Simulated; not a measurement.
# KO8S2Au, a composed functional: a self-consistent calculation at fixed positions

Program: an electronic-structure code (development build), plane waves with its own PAW datasets. The cell is a known structure type with other elements put in, at an estimated volume. It was generated, and needn't be a real material.

## Input

Lengths are in Å, energies in eV and positions fractional. Keys for the starting density, mixing and convergence are left out.

```yaml
crystal:
  lattice:
    - [4.208423, 0.0, 0.0]
    - [1.401324, 4.739888, 0.0]
    - [0.240439, 2.100774, 8.575056]
  atoms:
    - { symbol: K, position: [0.0, 0.5, 0.0] }
    - { symbol: O, position: [0.3162, 0.9632, 0.8587] }
    - { symbol: O, position: [0.6838, 0.0368, 0.1413] }
    - { symbol: O, position: [0.2174, 0.2384, 0.5861] }
    - { symbol: O, position: [0.7826, 0.7616, 0.4139] }
    - { symbol: O, position: [0.5269, 0.3747, 0.7554] }
    - { symbol: O, position: [0.4731, 0.6253, 0.2446] }
    - { symbol: S, position: [0.45, 0.1259, 0.7308] }
    - { symbol: S, position: [0.55, 0.8741, 0.2692] }
    - { symbol: O, position: [0.2464, 0.0916, 0.3104] }
    - { symbol: O, position: [0.7536, 0.9084, 0.6896] }
    - { symbol: Au, position: [0.0, 0.0, 0.5] }
kpoints:
  mp_grid: { grid: [5, 4, 2], shift: [0.0, 0.5, 0.0] }
magnetization:
  spin_polarized: false
scf:
  occupations: { method: fermi_dirac }
  lower_state_search: "off"
hamiltonian:
  pseudopotentials: { kind: paw }
  xc: { exchange: rpw86, correlation: pbe }
basis:
  ecutwfc: 420
```

## Result

- Free energy: -21195.9595 eV per cell, -1766.3300 eV per atom (its zero depends on the PAW datasets)
- Energy extrapolated to zero smearing: -21195.9595 eV per cell
- Valence electrons: 88
- k-points at the start of the run: 20
- Spin: not polarised

Electrons near each atom are the smooth valence density's integral over a sphere (radii in Å: K 1.40, O 0.95, S 1.32, Au 1.40). The spheres may overlap, only waves up to 11 Å⁻¹ are summed, and the values aren't ionic charges.

| Atom | Electrons |
|---|---|
| K 1 | 7.78 |
| O 2 | 5.98 |
| O 3 | 5.98 |
| O 4 | 5.93 |
| O 5 | 5.93 |
| O 6 | 5.97 |
| O 7 | 5.97 |
| S 8 | 10.34 |
| S 9 | 10.34 |
| O 10 | 5.94 |
| O 11 | 5.94 |
| Au 12 | 18.22 |

Long-wave Fourier components of the smooth valence density, as the integral over the cell of the density times exp(-iG·r), in electrons:

| h k l | d, Å | Re | Im |
|---|---|---|---|
| 0 0 1 | 8.575 | -17.2 | 0.00 |
| 0 1 0 | 4.604 | 26.0 | 0.00 |
| 0 1 1 | 4.530 | -8.67 | 0.00 |
| 0 0 2 | 4.287 | -1.29 | 0.00 |
| 1 0 0 | 4.032 | 1.87 | 0.00 |
| 1 0 -1 | 3.710 | -14.6 | 0.00 |
| 0 1 -1 | 3.705 | -27.1 | 0.00 |
| 0 1 2 | 3.593 | -4.87 | 0.00 |
| 1 0 1 | 3.591 | -8.31 | 0.00 |
| 1 1 0 | 3.582 | -6.07 | 0.00 |
| 1 1 1 | 3.493 | -16.0 | 0.00 |
| 1 1 -1 | 3.144 | -1.84 | 0.00 |
| 1 0 -2 | 3.002 | 24.8 | 0.00 |
| 1 1 2 | 2.973 | 14.3 | 0.00 |

This state isn't known to be the ground state.
